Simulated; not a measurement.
# SrCl, a composed functional: a self-consistent calculation at fixed positions

Program: an electronic-structure code (development build), plane waves with its own PAW datasets. The cell is a known structure type with other elements put in, at an estimated volume. It was generated, and needn't be a real material.

## Input

Lengths are in Å, energies in eV and positions fractional. Keys for the starting density, mixing and convergence are left out.

```yaml
crystal:
  lattice:
    - [0.0, 3.147329, 3.147329]
    - [3.147329, 0.0, 3.147329]
    - [3.147329, 3.147329, 0.0]
  atoms:
    - { symbol: Sr, position: [0.0, 0.0, 0.0] }
    - { symbol: Cl, position: [0.5, 0.5, 0.5] }
kpoints:
  mp_grid: { grid: [5, 5, 5], shift: [0.0, 0.0, 0.0] }
magnetization:
  spin_polarized: false
scf:
  occupations: { method: gaussian, width: 0.1587 }
  lower_state_search: "off"
hamiltonian:
  pseudopotentials: { kind: paw }
  xc: { exchange: { rpw86: 0.43, b88: 0.57 }, correlation: lyp }
basis:
  ecutwfc: 420
```

## Result

- Free energy: -4659.9583 eV per cell, -2329.9791 eV per atom (its zero depends on the PAW datasets)
- Energy extrapolated to zero smearing: -4659.9450 eV per cell
- Valence electrons: 17
- k-points at the start of the run: 10
- Spin: not polarised

Electrons near each atom are the smooth valence density's integral over a sphere (radii in Å: Sr 1.40, Cl 1.28). The spheres may overlap, only waves up to 11 Å⁻¹ are summed, and the values aren't ionic charges.

| Atom | Electrons |
|---|---|
| Sr 1 | 8.04 |
| Cl 2 | 6.22 |

Long-wave Fourier components of the smooth valence density, as its integral over the cell times exp(-iG·r), in electrons:

| h k l | d, Å | Re | Im |
|---|---|---|---|
| 0 0 1 | 3.634 | 1.21 | 0.00 |
| 0 1 0 | 3.634 | 1.21 | 0.00 |
| 1 0 0 | 3.634 | 1.21 | 0.00 |
| 1 1 1 | 3.634 | 1.21 | 0.00 |
| 0 1 1 | 3.147 | 8.63 | 0.00 |
| 1 0 1 | 3.147 | 8.63 | 0.00 |
| 1 1 0 | 3.147 | 8.63 | 0.00 |
| 1 1 2 | 2.225 | 4.89 | 0.00 |
| 1 2 1 | 2.225 | 4.89 | 0.00 |
| 1 -1 0 | 2.225 | 4.89 | 0.00 |
| 2 1 1 | 2.225 | 4.89 | 0.00 |
| 0 1 -1 | 2.225 | 4.89 | 0.00 |
| 1 0 -1 | 2.225 | 4.89 | 0.00 |
| 0 1 2 | 1.898 | 0.90 | 0.00 |

This state isn't known to be the ground state.
